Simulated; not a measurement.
# EuGeS4Li2, RPBE: a self-consistent calculation at fixed positions

Program: an electronic-structure code (development build), plane waves with its own PAW datasets. The cell is strained, with displaced atoms. It was generated, and needn't be a real material.

## Input

Lengths are in Å, energies in eV and positions fractional. Keys for the starting density, mixing and convergence are left out.

```yaml
crystal:
  lattice:
    - [-3.17245, 3.184184, 3.772195]
    - [3.196926, -3.176353, 3.786351]
    - [3.199871, 3.203775, -3.765536]
  atoms:
    - { symbol: Eu, position: [0.005401, 0.009313, 0.003385] }
    - { symbol: Ge, position: [0.501341, 0.498419, 0.002311] }
    - { symbol: S, position: [0.46983, 0.464654, 0.604055] }
    - { symbol: S, position: [0.528223, 0.139275, 0.996863] }
    - { symbol: S, position: [0.850413, 0.857178, 0.385643] }
    - { symbol: S, position: [0.146358, 0.528598, 0.000498] }
    - { symbol: Li, position: [0.750572, 0.252101, 0.505852] }
    - { symbol: Li, position: [0.258079, 0.756696, 0.505639] }
kpoints:
  mp_grid: { grid: [4, 4, 4], shift: [0.5, 0.0, 0.0] }
magnetization:
  spin_polarized: false
scf:
  occupations: { method: fermi_dirac }
  lower_state_search: "off"
hamiltonian:
  pseudopotentials: { kind: paw }
  xc: rpbe
basis:
  ecutwfc: 420
```

## Result

- Free energy: -17113.1895 eV per cell, -2139.1487 eV per atom (its zero depends on the PAW datasets)
- Energy extrapolated to zero smearing: -17112.7248 eV per cell
- Valence electrons: 61
- k-points at the start of the run: 32
- Spin: not polarised

Electrons near each atom are the smooth valence density's integral over a sphere (radii in Å: Eu 1.40, Ge 1.40, S 1.32, Li 1.40). The spheres may overlap, only waves up to 11 Å⁻¹ are summed, and the values aren't ionic charges.

| Atom | Electrons |
|---|---|
| Eu 1 | 14.72 |
| Ge 2 | 13.75 |
| S 3 | 5.49 |
| S 4 | 5.53 |
| S 5 | 5.52 |
| S 6 | 5.54 |
| Li 7 | 3.00 |
| Li 8 | 2.95 |

Long-wave Fourier components of the smooth valence density, as its integral over the cell times exp(-iG·r), in electrons:

| h k l | d, Å | Re | Im |
|---|---|---|---|
| 0 1 0 | 4.898 | -1.64 | -1.02 |
| 1 0 0 | 4.884 | -2.15 | -0.35 |
| 0 1 -1 | 4.874 | -1.79 | -0.84 |
| 1 0 -1 | 4.867 | -1.51 | -0.56 |
| 0 0 1 | 4.539 | 21.6 | -0.41 |
| 1 -1 0 | 4.501 | 21.7 | 0.28 |
| 1 1 -1 | 3.779 | 11.1 | -0.60 |
| 1 -1 -1 | 3.198 | 14.7 | 0.85 |
| 1 -1 1 | 3.194 | 15.1 | -0.53 |
| 1 1 0 | 2.913 | 21.8 | 6.97 |
| 0 2 -1 | 2.899 | 22.0 | -8.54 |
| 1 1 -2 | 2.896 | 22.1 | 7.90 |
| 2 0 -1 | 2.890 | 21.8 | -8.38 |
| 0 1 1 | 2.689 | 1.09 | -5.07 |

This state isn't known to be the ground state.
